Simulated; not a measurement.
# MnNi, PBE: a self-consistent calculation at fixed positions

Program: an electronic-structure code (development build), plane waves with its own PAW datasets. The cell is a known structure type with other elements put in, at an estimated volume, with no exact symmetry. It was generated, and needn't be a real material.

## Input

Lengths are in Å, energies in eV and positions fractional. Keys for the starting density, mixing and convergence are left out.

```yaml
crystal:
  lattice:
    - [2.48367086, -0.00679628, -0.1163882]
    - [-1.22739075, 2.19078413, 0.06386266]
    - [-0.0646725, -0.01026726, 4.2133331]
  atoms:
    - { symbol: Mn, position: [0.354636308, 0.678468677, 0.247292228], spin: 2.49, spin_axis: [0.0, 0.0, 1.0] }
    - { symbol: Ni, position: [0.673738606, 0.333178543, 0.750803545], spin: 1.1, spin_axis: [0.86603, 0.0, -0.5] }
kpoints:
  mp_grid: { grid: [8, 8, 4], shift: [0.0, 0.5, 0.5] }
magnetization:
  noncollinear: true
  spin_orbit: false
scf:
  occupations: { method: fermi_dirac, width: 0.0558 }
hamiltonian:
  pseudopotentials: { kind: paw }
  xc: pbe
basis:
  ecutwfc: 420
```

## Result

The moments were held by a constraint that the input above leaves out: spin_locking {"lock_directions": true}.

- Free energy: -9738.3094 eV per cell, -4869.1547 eV per atom (its zero depends on the PAW datasets)
- Energy extrapolated to zero smearing: -9738.2928 eV per cell
- Valence electrons: 33
- k-points at the start of the run: 128
- Spin: spinor wavefunctions
- Total spin moment of the cell: about (0.0, 0.0, 0.8) μB

Electrons near each atom are the smooth valence density's integral over a sphere (radii in Å: Mn 1.40, Ni 1.38). The spheres may overlap, only waves up to 11 Å⁻¹ are summed, and the values aren't ionic charges. The spin moments are the program's own, under a smooth weight round each atom that overlaps its neighbours', so an atom can show some of a neighbour's spin and they needn't add up to the total.

| Atom | Electrons | Spin moment (x, y, z), μB |
|---|---|---|
| Mn 1 | 14.93 | 0.00, 0.00, 0.73 |
| Ni 2 | 17.97 | 0.00, 0.00, 0.01 |

Long-wave Fourier components of the smooth valence density, as the integral over the cell of the density times exp(-iG·r), in electrons:

| h k l | d, Å | Re | Im |
|---|---|---|---|
| 0 0 1 | 4.206 | 0.29 | 3.17 |
| 0 1 0 | 2.187 | -9.10 | -2.41 |
| 1 0 0 | 2.162 | -10.0 | 3.51 |
| 1 -1 0 | 2.155 | -9.53 | -2.19 |
| 0 0 2 | 2.103 | -18.7 | -0.16 |
| 1 0 -1 | 1.966 | 14.8 | 0.24 |
| 1 -1 -1 | 1.962 | -15.2 | 2.35 |
| 0 1 1 | 1.941 | 15.2 | -1.89 |
| 0 1 -1 | 1.940 | -15.3 | 2.02 |
| 1 0 1 | 1.882 | -14.4 | -0.37 |
| 1 -1 1 | 1.877 | 14.4 | -2.16 |
| 1 0 -2 | 1.550 | 7.28 | -2.97 |
| 1 -1 -2 | 1.548 | 6.56 | 1.93 |
| 0 1 2 | 1.516 | 6.47 | 2.14 |
